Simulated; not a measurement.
# S2GdNa, PBE: a self-consistent calculation at fixed positions

Program: an electronic-structure code (development build), plane waves with its own PAW datasets. The cell is a known structure type with other elements put in, then strained and with its atoms displaced. It was generated, and needn't be a real material.

## Input

Lengths are in Å, energies in eV and positions fractional. Keys for the starting density, mixing and convergence are left out.

```yaml
crystal:
  lattice:
    - [1.938455, 3.339879, -0.001943]
    - [-1.899632, 3.317464, -0.016848]
    - [0.013785, -2.238567, 6.893764]
  atoms:
    - { symbol: S, position: [0.257219, 0.218393, 0.706422] }
    - { symbol: S, position: [0.773197, 0.762446, 0.309747] }
    - { symbol: Gd, position: [0.514245, 0.500257, 0.488233] }
    - { symbol: Na, position: [0.94761, 0.044436, 0.991705] }
kpoints:
  mp_grid: { grid: [5, 6, 3], shift: [0.5, 0.0, 0.0] }
magnetization:
  spin_polarized: false
scf:
  occupations: { method: fermi_dirac }
  lower_state_search: "off"
hamiltonian:
  pseudopotentials: { kind: paw }
  xc: pbe
basis:
  ecutwfc: 420
```

## Result

- Free energy: -12622.0640 eV per cell, -3155.5160 eV per atom (its zero depends on the PAW datasets)
- Energy extrapolated to zero smearing: -12621.6916 eV per cell
- Valence electrons: 39
- k-points at the start of the run: 46
- Spin: not polarised

Electrons near each atom are the smooth valence density's integral over a sphere (radii in Å: S 1.32, Gd 1.40, Na 1.40). The spheres may overlap, only waves up to 11 Å⁻¹ are summed, and the values aren't ionic charges.

| Atom | Electrons |
|---|---|
| S 1 | 5.42 |
| S 2 | 5.54 |
| Gd 3 | 16.11 |
| Na 4 | 8.21 |

Long-wave Fourier components of the smooth valence density, as its integral over the cell times exp(-iG·r), in electrons:

| h k l | d, Å | Re | Im |
|---|---|---|---|
| 0 0 1 | 6.887 | -10.9 | -0.54 |
| 0 0 2 | 3.444 | 13.3 | 3.03 |
| 1 0 0 | 3.301 | -4.46 | 3.23 |
| 1 1 -1 | 3.289 | -3.40 | 1.86 |
| 0 1 0 | 3.262 | -3.77 | -1.81 |
| 1 0 -1 | 3.176 | 11.7 | 0.32 |
| 1 1 0 | 3.163 | 12.0 | -0.46 |
| 0 1 -1 | 3.159 | 11.6 | -3.71 |
| 1 0 1 | 2.811 | 20.3 | 1.60 |
| 1 1 -2 | 2.805 | 20.3 | -2.40 |
| 0 1 1 | 2.774 | 20.2 | -0.70 |
| 0 1 -2 | 2.595 | -1.36 | -0.65 |
| 1 0 -2 | 2.594 | -0.58 | 3.57 |
| 1 1 1 | 2.585 | -1.01 | 0.64 |

This state isn't known to be the ground state.
